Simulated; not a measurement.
# Rh3Ce4Ge4, a composed functional: a self-consistent calculation at fixed positions

Program: an electronic-structure code (development build), plane waves with its own PAW datasets. The cell is a crystal's, with a point defect. It was generated, and needn't be a real material.

## Input

Lengths are in Å, energies in eV and positions fractional. Keys for the starting density, mixing and convergence are left out.

```yaml
crystal:
  lattice:
    - [7.355137, -0.007377, -0.006215]
    - [-0.004436, 4.404189, -0.001548]
    - [-0.005958, -0.002467, 7.028106]
  atoms:
    - { symbol: Rh, position: [0.648458, 0.205077, 0.466263] }
    - { symbol: Rh, position: [0.860419, 0.761644, 0.954626] }
    - { symbol: Rh, position: [0.153108, 0.285244, 0.127187] }
    - { symbol: Ce, position: [0.977199, 0.250965, 0.68918] }
    - { symbol: Ce, position: [0.498117, 0.749589, 0.142355] }
    - { symbol: Ce, position: [0.445946, 0.241729, 0.816958] }
    - { symbol: Ce, position: [0.021033, 0.743261, 0.370924] }
    - { symbol: Ge, position: [0.297446, 0.319432, 0.387415] }
    - { symbol: Ge, position: [0.142454, 0.737385, 0.859218] }
    - { symbol: Ge, position: [0.787085, 0.267208, 0.091589] }
    - { symbol: Ge, position: [0.741958, 0.720775, 0.649945] }
kpoints:
  mp_grid: { grid: [3, 4, 3], shift: [0.0, 0.0, 0.5] }
magnetization:
  spin_polarized: false
scf:
  occupations: { method: fermi_dirac }
  lower_state_search: "off"
hamiltonian:
  pseudopotentials: { kind: paw }
  xc: { exchange: pbe, correlation: pbe }
basis:
  ecutwfc: 420
```

## Result

- Free energy: -62695.9734 eV per cell, -5699.6339 eV per atom (its zero depends on the PAW datasets)
- Energy extrapolated to zero smearing: -62695.6346 eV per cell
- Valence electrons: 155
- k-points at the start of the run: 19
- Spin: not polarised

Electrons near each atom are the smooth valence density's integral over a sphere (radii in Å: Rh 1.40, Ce 1.40, Ge 1.40). The spheres may overlap, only waves up to 11 Å⁻¹ are summed, and the values aren't ionic charges.

| Atom | Electrons |
|---|---|
| Rh 1 | 16.22 |
| Rh 2 | 16.77 |
| Rh 3 | 16.54 |
| Ce 4 | 9.69 |
| Ce 5 | 9.41 |
| Ce 6 | 9.43 |
| Ce 7 | 9.48 |
| Ge 8 | 13.50 |
| Ge 9 | 13.44 |
| Ge 10 | 13.18 |
| Ge 11 | 13.34 |

Long-wave Fourier components of the smooth valence density, as its integral over the cell times exp(-iG·r), in electrons:

| h k l | d, Å | Re | Im |
|---|---|---|---|
| 1 0 0 | 7.355 | 16.7 | 11.5 |
| 0 0 1 | 7.028 | 11.8 | -1.68 |
| 1 0 -1 | 5.086 | 28.0 | -9.93 |
| 1 0 1 | 5.077 | 3.75 | 1.46 |
| 0 1 0 | 4.404 | -7.41 | -11.9 |
| 1 -1 0 | 3.782 | 8.35 | -6.78 |
| 1 1 0 | 3.775 | -14.5 | 22.2 |
| 0 1 -1 | 3.733 | 22.2 | 10.3 |
| 0 1 1 | 3.731 | -24.2 | 17.0 |
| 2 0 0 | 3.678 | -19.1 | -7.89 |
| 0 0 2 | 3.514 | 11.8 | 0.87 |
| 1 -1 -1 | 3.331 | -15.3 | 2.26 |
| 1 -1 1 | 3.330 | 13.7 | 4.64 |
| 1 1 -1 | 3.328 | 4.90 | -9.34 |

This state isn't known to be the ground state.
